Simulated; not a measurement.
# YTl, a composed functional: a self-consistent calculation at fixed positions

Program: an electronic-structure code (development build), plane waves with its own PAW datasets. The cell is a slab in vacuum. It was generated, and needn't be a real material.

## Input

Lengths are in Å, energies in eV and positions fractional. Keys for the starting density, mixing and convergence are left out.

```yaml
crystal:
  lattice:
    - [3.709531, 0.0, 0.0]
    - [0.147489, -3.797096, 0.0]
    - [0.0, 0.0, 18.83090579]
  atoms:
    - { symbol: "Y", position: [0.520977, 0.521097, 0.54861439] }
    - { symbol: Tl, position: [0.956678, 0.060089, 0.45138562] }
kpoints:
  mp_grid: { grid: [5, 5, 1], shift: [0.0, 0.0, 0.0] }
magnetization:
  spin_polarized: false
scf:
  occupations: { method: fermi_dirac, width: 0.0146 }
  lower_state_search: "off"
hamiltonian:
  pseudopotentials: { kind: paw }
  xc: { exchange: { rpw86: 0.81, rpbe: 0.19 }, correlation: lda }
efield:
  axis: 3
  dipole_correction: true
basis:
  ecutwfc: 420
```

## Result

- Free energy: -15534.0451 eV per cell, -7767.0226 eV per atom (its zero depends on the PAW datasets)
- Energy extrapolated to zero smearing: -15534.0438 eV per cell
- Valence electrons: 24
- k-points at the start of the run: 13
- Spin: not polarised

Electrons near each atom are the smooth valence density's integral over a sphere (radii in Å: Y 1.40, Tl 1.40). The spheres may overlap, only waves up to 11 Å⁻¹ are summed, and the values aren't ionic charges.

| Atom | Electrons |
|---|---|
| Y 1 | 8.82 |
| Tl 2 | 11.32 |

Long-wave Fourier components of the smooth valence density, as its integral over the cell times exp(-iG·r), in electrons:

| h k l | d, Å | Re | Im |
|---|---|---|---|
| 0 0 1 | 18.831 | -22.4 | -0.64 |
| 0 0 2 | 9.415 | 18.1 | 1.24 |
| 0 0 3 | 6.277 | -12.2 | -1.70 |
| 0 0 4 | 4.708 | 6.11 | 1.89 |
| 0 1 0 | 3.797 | 1.56 | -2.32 |
| 0 0 5 | 3.766 | -0.73 | -1.80 |
| 0 1 1 | 3.722 | -2.63 | -1.98 |
| 0 1 -1 | 3.722 | -0.28 | 6.34 |
| 1 0 0 | 3.707 | 1.87 | 3.11 |
| 1 0 1 | 3.637 | -1.31 | -7.08 |
| 1 0 -1 | 3.637 | -2.17 | 1.23 |
| 0 1 2 | 3.522 | 3.32 | 5.83 |
| 0 1 -2 | 3.522 | -0.97 | -9.41 |
| 1 0 2 | 3.449 | 0.61 | 10.0 |

This state isn't known to be the ground state.
